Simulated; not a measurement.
# Tb2Pt4, r2SCAN +U: a self-consistent calculation at fixed positions

Program: an electronic-structure code (development build), plane waves with its own PAW datasets. The cell matches entry 1523487 of the Crystallography Open Database, at 1.023 times its volume per atom.

## Input

Lengths are in Å, energies in eV and positions fractional. Keys for the starting density, mixing and convergence are left out.

```yaml
crystal:
  lattice:
    - [0.0, 3.834906, 3.834906]
    - [3.834906, 0.0, 3.834906]
    - [3.834906, 3.834906, 0.0]
  symmetry: { detect: false, time_reversal: true }
  atoms:
    - { symbol: Tb, position: [0.0, 0.0, 0.0] }
    - { symbol: Tb, position: [0.25, 0.25, 0.25] }
    - { symbol: Pt, position: [0.625, 0.625, 0.625] }
    - { symbol: Pt, position: [0.125, 0.625, 0.625] }
    - { symbol: Pt, position: [0.625, 0.625, 0.125] }
    - { symbol: Pt, position: [0.625, 0.125, 0.625] }
kpoints:
  mp_grid: { grid: [4, 4, 4], shift: [0.0, 0.0, 0.0] }
magnetization:
  spin_polarized: false
scf:
  occupations: { method: fermi_dirac }
hamiltonian:
  pseudopotentials: { kind: paw }
  xc: r2scan
  hubbard:
    projectors: all-electron-ortho-atomic
    sites: [{ species: Pt, l: d, u_eff: 6.65 }]
basis:
  ecutwfc: 500
```

## Result

- Free energy: -70046.2160 eV per cell, -11674.3693 eV per atom (its zero depends on the PAW datasets)
- Energy extrapolated to zero smearing: -70046.0376 eV per cell
- Valence electrons: 110
- k-points at the start of the run: 36
- Spin: not polarised

Electrons near each atom are the smooth valence density's integral over a sphere (radii in Å: Tb 1.40, Pt 1.40). The spheres may overlap, only waves up to 11 Å⁻¹ are summed, and the values aren't ionic charges.

| Atom | Electrons |
|---|---|
| Tb 1 | 16.75 |
| Tb 2 | 16.75 |
| Pt 3 | 17.29 |
| Pt 4 | 17.29 |
| Pt 5 | 17.29 |
| Pt 6 | 17.29 |

Eigenvalues of the Hubbard occupation matrices (for one spin):

- Pt 3 5d: 0.91 0.91 0.93 0.95 0.95
- Pt 4 5d: 0.91 0.91 0.93 0.95 0.95
- Pt 5 5d: 0.91 0.91 0.93 0.95 0.95
- Pt 6 5d: 0.91 0.91 0.93 0.95 0.95

Long-wave Fourier components of the smooth valence density, as its integral over the cell times exp(-iG·r), in electrons:

| h k l | d, Å | Re | Im |
|---|---|---|---|
| 0 0 1 | 4.428 | -5.65 | 5.65 |
| 0 1 0 | 4.428 | -5.65 | 5.65 |
| 1 0 0 | 4.428 | -5.65 | 5.65 |
| 1 1 1 | 4.428 | -5.65 | -5.65 |
| 0 1 -1 | 2.712 | 21.2 | 0.00 |
| 1 0 -1 | 2.712 | 21.2 | 0.00 |
| 1 1 2 | 2.712 | 21.2 | 0.00 |
| 1 2 1 | 2.712 | 21.2 | 0.00 |
| 1 -1 0 | 2.712 | 21.2 | 0.00 |
| 2 1 1 | 2.712 | 21.2 | 0.00 |
| 0 1 2 | 2.312 | 20.7 | 20.7 |
| 0 2 1 | 2.312 | 20.7 | 20.7 |
| 1 0 2 | 2.312 | 20.7 | 20.7 |
| 1 1 -1 | 2.312 | 20.7 | -20.7 |

This state isn't known to be the ground state.
